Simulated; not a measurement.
# Yb2Ni2V4, r2SCAN with spin-orbit coupling: a self-consistent calculation at fixed positions

Program: an electronic-structure code (development build), plane waves with its own PAW datasets. The cell is a known structure type with other elements put in, then strained and with its atoms displaced. It was generated, and needn't be a real material.

## Input

Lengths are in Å, energies in eV and positions fractional. Keys for the starting density, mixing and convergence are left out.

```yaml
crystal:
  lattice:
    - [4.035693, -0.019885, 0.011321]
    - [2.042183, -4.942793, 0.039035]
    - [-0.019121, 0.046062, -6.786961]
  atoms:
    - { symbol: Yb, position: [0.430107, 0.113975, 0.752686] }
    - { symbol: Yb, position: [0.589336, 0.879948, 0.24986] }
    - { symbol: Ni, position: [0.713183, 0.603228, 0.762343] }
    - { symbol: Ni, position: [0.288687, 0.440319, 0.273551] }
    - { symbol: V, position: [0.158133, 0.692098, 0.946005] }
    - { symbol: V, position: [0.831986, 0.308732, 0.45173] }
    - { symbol: V, position: [0.813503, 0.314082, 0.033393] }
    - { symbol: V, position: [0.168605, 0.709978, 0.540652] }
kpoints:
  mp_grid: { grid: [5, 4, 3], shift: [0.5, 0.5, 0.5] }
magnetization:
  noncollinear: true
  spin_orbit: true
scf:
  occupations: { method: fermi_dirac }
hamiltonian:
  pseudopotentials: { kind: paw_fr }
  xc: r2scan
basis:
  ecutwfc: 500
```

## Result

- Free energy: -50913.9886 eV per cell, -6364.2486 eV per atom (its zero depends on the PAW datasets)
- Energy extrapolated to zero smearing: -50913.6977 eV per cell
- Valence electrons: 136
- k-points at the start of the run: 30
- Spin: spinor wavefunctions, with every site's spin moment under 0.01 μB

Electrons near each atom are the smooth valence density's integral over a sphere (radii in Å: Yb 1.40, Ni 1.38, V 1.40). The spheres may overlap, only waves up to 11 Å⁻¹ are summed, and the values aren't ionic charges.

| Atom | Electrons |
|---|---|
| Yb 1 | 22.19 |
| Yb 2 | 22.12 |
| Ni 3 | 18.09 |
| Ni 4 | 18.05 |
| V 5 | 12.20 |
| V 6 | 12.15 |
| V 7 | 12.12 |
| V 8 | 12.23 |

Long-wave Fourier components of the smooth valence density, as its integral over the cell times exp(-iG·r), in electrons:

| h k l | d, Å | Re | Im |
|---|---|---|---|
| 0 0 1 | 6.786 | -0.81 | 1.06 |
| 0 1 0 | 4.932 | -12.3 | 4.97 |
| 0 1 -1 | 4.016 | -0.41 | -1.81 |
| 0 1 1 | 3.965 | 0.49 | 3.17 |
| 1 1 0 | 3.748 | -18.4 | 2.74 |
| 1 0 0 | 3.722 | -20.9 | 2.79 |
| 0 0 2 | 3.393 | -32.5 | 9.76 |
| 1 1 -1 | 3.295 | -12.6 | 1.32 |
| 1 1 1 | 3.267 | 10.4 | -5.05 |
| 1 0 1 | 3.264 | -2.94 | 3.90 |
| 1 0 -1 | 3.264 | 2.01 | 4.29 |
| 0 1 -2 | 2.813 | -11.2 | 2.03 |
| 0 1 2 | 2.778 | -9.33 | -9.91 |
| 1 2 0 | 2.562 | -26.5 | -3.63 |

A later search on this cell and these settings reached a lower state, so the state above isn't the ground state.
